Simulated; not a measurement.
# GeC2H6, PBEsol: a self-consistent calculation at fixed positions

Program: an electronic-structure code (development build), plane waves with its own PAW datasets. The system is an isolated atom, molecule or cluster in a periodic box.

## Input

Lengths are in Å, energies in eV and positions fractional. Keys for the starting density, mixing and convergence are left out.

```yaml
crystal:
  lattice:
    - [13.935784, 0.0, 0.0]
    - [0.0, 13.935784, 0.0]
    - [0.0, 0.0, 13.935784]
  atoms:
    - { symbol: Ge, position: [0.5, 0.5, 0.5] }
    - { symbol: C, position: [0.61987912, 0.5, 0.583163804] }
    - { symbol: H, position: [0.599001231, 0.5, 0.658541797] }
    - { symbol: H, position: [0.662129578, 0.4360576, 0.567543426] }
    - { symbol: H, position: [0.662129578, 0.5639424, 0.567543426] }
    - { symbol: C, position: [0.38012088, 0.5, 0.583163804] }
    - { symbol: H, position: [0.400998769, 0.5, 0.658541797] }
    - { symbol: H, position: [0.337870422, 0.5639424, 0.567543426] }
    - { symbol: H, position: [0.337870422, 0.4360576, 0.567543426] }
kpoints:
  mp_grid: { grid: [1, 1, 1], shift: [0.0, 0.0, 0.0] }
magnetization:
  spin_polarized: false
scf:
  occupations: { method: gaussian, width: 0.0279 }
  lower_state_search: "off"
hamiltonian:
  pseudopotentials: { kind: paw }
  xc: pbesol
basis:
  ecutwfc: 420
```

## Result

- Free energy: -4839.6201 eV per cell, -537.7356 eV per atom (its zero depends on the PAW datasets)
- Energy extrapolated to zero smearing: -4839.6201 eV per cell
- Valence electrons: 28
- k-points at the start of the run: 1
- Spin: not polarised

Electrons near each atom are the smooth valence density's integral over a sphere (radii in Å: Ge 1.40, C 1.06, H 0.66). The spheres may overlap, only waves up to 11 Å⁻¹ are summed, and the values aren't ionic charges.

| Atom | Electrons |
|---|---|
| Ge 1 | 12.92 |
| C 2 | 4.42 |
| H 3 | 0.86 |
| H 4 | 0.85 |
| H 5 | 0.85 |
| C 6 | 4.42 |
| H 7 | 0.86 |
| H 8 | 0.85 |
| H 9 | 0.85 |

Long-wave Fourier components of the smooth valence density, as its integral over the cell times exp(-iG·r), in electrons:

| h k l | d, Å | Re | Im |
|---|---|---|---|
| 0 0 1 | 13.936 | -25.0 | 7.07 |
| 0 1 0 | 13.936 | -27.1 | 0.00 |
| 1 0 0 | 13.936 | -23.0 | 0.00 |
| 0 1 1 | 9.854 | 24.3 | -6.80 |
| 0 1 -1 | 9.854 | 24.3 | 6.80 |
| 1 0 1 | 9.854 | 20.9 | -4.81 |
| 1 0 -1 | 9.854 | 20.9 | 4.81 |
| 1 1 0 | 9.854 | 22.4 | 0.00 |
| 1 -1 0 | 9.854 | 22.4 | 0.00 |
| 1 1 1 | 8.046 | -20.3 | 4.65 |
| 1 1 -1 | 8.046 | -20.3 | -4.65 |
| 1 -1 1 | 8.046 | -20.3 | 4.65 |
| 1 -1 -1 | 8.046 | -20.3 | -4.65 |
| 0 0 2 | 6.968 | 18.0 | -10.6 |

This state isn't known to be the ground state.
